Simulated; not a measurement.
# S5Ho, PBE: a self-consistent calculation at fixed positions

Program: an electronic-structure code (development build), plane waves with its own PAW datasets. The cell is disordered. It was generated, and needn't be a real material.

## Input

Lengths are in Å, energies in eV and positions fractional. Keys for the starting density, mixing and convergence are left out.

```yaml
crystal:
  lattice:
    - [5.234011, 0.10533, -0.187504]
    - [-0.047823, 5.559083, 0.239251]
    - [-0.600449, -0.492673, 4.70792]
  atoms:
    - { symbol: S, position: [0.735674, 0.933177, 0.605502] }
    - { symbol: S, position: [0.570891, 0.025846, 0.085267] }
    - { symbol: S, position: [0.112282, 0.022042, 0.21535] }
    - { symbol: Ho, position: [0.846388, 0.521035, 0.045229] }
    - { symbol: S, position: [0.178502, 0.153293, 0.732824] }
    - { symbol: S, position: [0.423368, 0.389828, 0.416123] }
kpoints:
  mp_grid: { grid: [4, 3, 4], shift: [0.0, 0.0, 0.0] }
magnetization:
  spin_polarized: false
scf:
  occupations: { method: fermi_dirac }
  lower_state_search: "off"
hamiltonian:
  pseudopotentials: { kind: paw }
  xc: pbe
basis:
  ecutwfc: 420
```

## Result

- Free energy: -15826.9799 eV per cell, -2637.8300 eV per atom (its zero depends on the PAW datasets)
- Energy extrapolated to zero smearing: -15826.5871 eV per cell
- Valence electrons: 51
- k-points at the start of the run: 26
- Spin: not polarised

Electrons near each atom are the smooth valence density's integral over a sphere (radii in Å: S 1.32, Ho 1.40). The spheres may overlap, only waves up to 11 Å⁻¹ are summed, and the values aren't ionic charges.

| Atom | Electrons |
|---|---|
| S 1 | 5.07 |
| S 2 | 5.09 |
| S 3 | 5.14 |
| Ho 4 | 18.74 |
| S 5 | 5.10 |
| S 6 | 5.12 |

Long-wave Fourier components of the smooth valence density, as its integral over the cell times exp(-iG·r), in electrons:

| h k l | d, Å | Re | Im |
|---|---|---|---|
| 0 1 0 | 5.554 | -5.18 | -3.93 |
| 1 0 0 | 5.168 | 6.81 | 11.7 |
| 0 0 1 | 4.699 | 13.2 | -6.37 |
| 1 0 -1 | 3.798 | 7.02 | 12.6 |
| 1 1 0 | 3.784 | -12.9 | -8.72 |
| 1 -1 0 | 3.783 | 0.65 | -12.5 |
| 0 1 -1 | 3.696 | -11.9 | -2.09 |
| 0 1 1 | 3.488 | -10.4 | 6.68 |
| 1 0 1 | 3.225 | 10.5 | 10.3 |
| 1 1 -1 | 3.208 | -8.59 | -12.3 |
| 1 -1 -1 | 3.068 | -5.10 | -15.5 |
| 1 -1 1 | 2.839 | -15.3 | -9.65 |
| 0 2 0 | 2.777 | 17.5 | -2.71 |
| 1 1 1 | 2.742 | -11.2 | -11.7 |

This state isn't known to be the ground state.
